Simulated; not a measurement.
# In5CoHo, PBE: a self-consistent calculation at fixed positions

Program: an electronic-structure code (development build), plane waves with its own PAW datasets. The cell matches entry 1524639 of the Crystallography Open Database, at 1.007 times its volume per atom.

## Input

Lengths are in Å, energies in eV and positions fractional. Keys for the starting density, mixing and convergence are left out.

```yaml
crystal:
  lattice:
    - [4.557995, 0.0, 0.0]
    - [0.0, 4.557995, 0.0]
    - [0.0, 0.0, 7.428921]
  atoms:
    - { symbol: In, position: [0.0, 0.5, 0.3051] }
    - { symbol: In, position: [0.5, 0.0, 0.3051] }
    - { symbol: In, position: [0.0, 0.5, 0.6949] }
    - { symbol: In, position: [0.5, 0.0, 0.6949] }
    - { symbol: Co, position: [0.0, 0.0, 0.5] }
    - { symbol: In, position: [0.5, 0.5, 0.0] }
    - { symbol: Ho, position: [0.0, 0.0, 0.0] }
kpoints:
  mp_grid: { grid: [4, 4, 3], shift: [0.5, 0.5, 0.0] }
magnetization:
  spin_polarized: false
scf:
  occupations: { method: fermi_dirac }
  lower_state_search: "off"
hamiltonian:
  pseudopotentials: { kind: paw }
  xc: pbe
basis:
  ecutwfc: 420
```

## Result

- Free energy: -44434.2506 eV per cell, -6347.7501 eV per atom (its zero depends on the PAW datasets)
- Energy extrapolated to zero smearing: -44433.8855 eV per cell
- Valence electrons: 103
- k-points at the start of the run: 6
- Spin: not polarised

Electrons near each atom are the smooth valence density's integral over a sphere (radii in Å: In 1.40, Co 1.39, Ho 1.40). The spheres may overlap, only waves up to 11 Å⁻¹ are summed, and the values aren't ionic charges.

| Atom | Electrons |
|---|---|
| In 1 | 11.54 |
| In 2 | 11.54 |
| In 3 | 11.54 |
| In 4 | 11.54 |
| Co 5 | 16.65 |
| In 6 | 11.52 |
| Ho 7 | 19.02 |

Long-wave Fourier components of the smooth valence density, as its integral over the cell times exp(-iG·r), in electrons:

| h k l | d, Å | Re | Im |
|---|---|---|---|
| 0 0 1 | 7.429 | -1.06 | 0.00 |
| 0 1 0 | 4.558 | 21.8 | 0.00 |
| 1 0 0 | 4.558 | 21.8 | 0.00 |
| 0 1 1 | 3.885 | -7.57 | 0.00 |
| 0 1 -1 | 3.885 | -7.57 | 0.00 |
| 1 0 1 | 3.885 | -7.57 | 0.00 |
| 1 0 -1 | 3.885 | -7.57 | 0.00 |
| 0 0 2 | 3.715 | 10.9 | 0.00 |
| 1 1 0 | 3.223 | 3.15 | 0.00 |
| 1 -1 0 | 3.223 | 3.15 | 0.00 |
| 1 1 1 | 2.957 | 18.4 | 0.00 |
| 1 1 -1 | 2.957 | 18.4 | 0.00 |
| 1 -1 1 | 2.957 | 18.4 | 0.00 |
| 1 -1 -1 | 2.957 | 18.4 | 0.00 |

This state isn't known to be the ground state.
